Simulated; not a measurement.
# Cu2Al2O4, r2SCAN +U: a self-consistent calculation at fixed positions

Program: an electronic-structure code (development build), plane waves with its own PAW datasets. The cell matches entry 9008313 of the Crystallography Open Database, at 1.024 times its volume per atom.

## Input

Lengths are in Å, energies in eV and positions fractional. Keys for the starting density, mixing and convergence are left out.

```yaml
crystal:
  lattice:
    - [2.88078242, 0.0, 0.0]
    - [-1.44039121, 2.49483015, 0.0]
    - [0.0, 0.0, 11.38302164]
  atoms:
    - { symbol: Cu, position: [0.33333, 0.66667, 0.25] }
    - { symbol: Cu, position: [0.66666, 0.33333, 0.75] }
    - { symbol: Al, position: [0.0, 0.0, 0.0] }
    - { symbol: Al, position: [0.0, 0.0, 0.5] }
    - { symbol: O, position: [0.33333, 0.66667, 0.0859] }
    - { symbol: O, position: [0.66666, 0.33333, 0.5859] }
    - { symbol: O, position: [0.33333, 0.66667, 0.4141] }
    - { symbol: O, position: [0.66667, 0.33334, 0.9141] }
kpoints:
  mp_grid: { grid: [7, 7, 2], shift: [0.0, 0.0, 0.5] }
magnetization:
  spin_polarized: false
scf:
  occupations: { method: fermi_dirac, width: 0.0116 }
hamiltonian:
  pseudopotentials: { kind: paw }
  xc: r2scan
  hubbard:
    projectors: all-electron-ortho-atomic
    sites: [{ species: Cu, l: d, u_eff: 2.35 }]
basis:
  ecutwfc: 500
```

## Result

- Free energy: -16624.8592 eV per cell, -2078.1074 eV per atom (its zero depends on the PAW datasets)
- Energy extrapolated to zero smearing: -16624.8592 eV per cell
- Valence electrons: 68
- k-points at the start of the run: 8
- Spin: not polarised

Electrons near each atom are the smooth valence density's integral over a sphere (radii in Å: Cu 1.40, Al 1.40, O 0.95). The spheres may overlap, only waves up to 11 Å⁻¹ are summed, and the values aren't ionic charges.

| Atom | Electrons |
|---|---|
| Cu 1 | 18.94 |
| Cu 2 | 18.94 |
| Al 3 | 3.65 |
| Al 4 | 3.65 |
| O 5 | 5.89 |
| O 6 | 5.89 |
| O 7 | 5.89 |
| O 8 | 5.89 |

Eigenvalues of the Hubbard occupation matrices (for one spin):

- Cu 1 3d: 0.87 0.99 0.99 1.00 1.00
- Cu 2 3d: 0.87 0.99 0.99 1.00 1.00

Long-wave Fourier components of the smooth valence density, as its integral over the cell times exp(-iG·r), in electrons:

| h k l | d, Å | Re | Im |
|---|---|---|---|
| 0 0 2 | 5.691 | -20.7 | 0.00 |
| 0 0 4 | 2.846 | 19.6 | 0.00 |
| 0 1 0 | 2.495 | -20.9 | 0.00 |
| 1 0 0 | 2.495 | -20.9 | 0.00 |
| 1 -1 0 | 2.495 | -20.9 | 0.00 |
| 0 1 1 | 2.437 | 29.5 | 0.00 |
| 0 1 -1 | 2.437 | -29.5 | 0.00 |
| 1 0 1 | 2.437 | -29.5 | 0.00 |
| 1 0 -1 | 2.437 | 29.5 | 0.00 |
| 1 -1 1 | 2.437 | 29.5 | 0.00 |
| 1 -1 -1 | 2.437 | -29.5 | 0.00 |
| 0 1 2 | 2.285 | 9.19 | 0.00 |
| 0 1 -2 | 2.285 | 9.19 | 0.00 |
| 1 0 2 | 2.285 | 9.19 | 0.00 |

This state isn't known to be the ground state.
